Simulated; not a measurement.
# Fe2As2, LDA: a self-consistent calculation at fixed positions

Program: an electronic-structure code (development build), plane waves with its own PAW datasets. The cell is a crystal's, with a point defect. It was generated, and needn't be a real material.

## Input

Lengths are in Å, energies in eV and positions fractional. Keys for the starting density, mixing and convergence are left out.

```yaml
crystal:
  lattice:
    - [0.00418, 3.983626, 0.001183]
    - [3.958416, 0.00418, -0.000412]
    - [1.981947, 1.992039, -6.217288]
  atoms:
    - { symbol: Fe, position: [0.240277, 0.777619, 0.49303] }
    - { symbol: Fe, position: [0.697837, 0.266163, 0.506804] }
    - { symbol: As, position: [0.326947, 0.331591, 0.286006] }
    - { symbol: As, position: [0.586084, 0.634362, 0.719263] }
kpoints:
  mp_grid: { grid: [5, 5, 3], shift: [0.0, 0.5, 0.5] }
magnetization:
  spin_polarized: false
scf:
  occupations: { method: fermi_dirac, width: 0.0427 }
  lower_state_search: "off"
hamiltonian:
  pseudopotentials: { kind: paw }
  xc: lda
basis:
  ecutwfc: 420
```

## Result

- Free energy: -18385.6010 eV per cell, -4596.4003 eV per atom (its zero depends on the PAW datasets)
- Energy extrapolated to zero smearing: -18385.5704 eV per cell
- Valence electrons: 62
- k-points at the start of the run: 38
- Spin: not polarised

Electrons near each atom are the smooth valence density's integral over a sphere (radii in Å: Fe 1.40, As 1.40). The spheres may overlap, only waves up to 11 Å⁻¹ are summed, and the values aren't ionic charges.

| Atom | Electrons |
|---|---|
| Fe 1 | 15.85 |
| Fe 2 | 15.78 |
| As 3 | 14.19 |
| As 4 | 14.13 |

Long-wave Fourier components of the smooth valence density, as its integral over the cell times exp(-iG·r), in electrons:

| h k l | d, Å | Re | Im |
|---|---|---|---|
| 0 0 1 | 6.218 | -34.8 | 0.08 |
| 1 0 0 | 3.794 | -18.4 | -4.89 |
| 1 0 1 | 3.793 | -10.2 | -2.83 |
| 0 1 1 | 3.772 | -15.1 | -1.40 |
| 0 1 0 | 3.772 | -12.2 | -1.53 |
| 0 0 2 | 3.109 | 4.55 | 0.65 |
| 1 0 -1 | 2.873 | 19.9 | 5.53 |
| 1 0 2 | 2.871 | 16.4 | 4.07 |
| 0 1 2 | 2.863 | 15.6 | 1.42 |
| 0 1 -1 | 2.862 | 15.9 | 2.46 |
| 1 1 1 | 2.811 | -3.80 | 5.64 |
| 1 -1 0 | 2.805 | -1.88 | -4.00 |
| 1 1 0 | 2.562 | 17.1 | -0.19 |
| 1 1 2 | 2.561 | 16.7 | -0.22 |

This state isn't known to be the ground state.
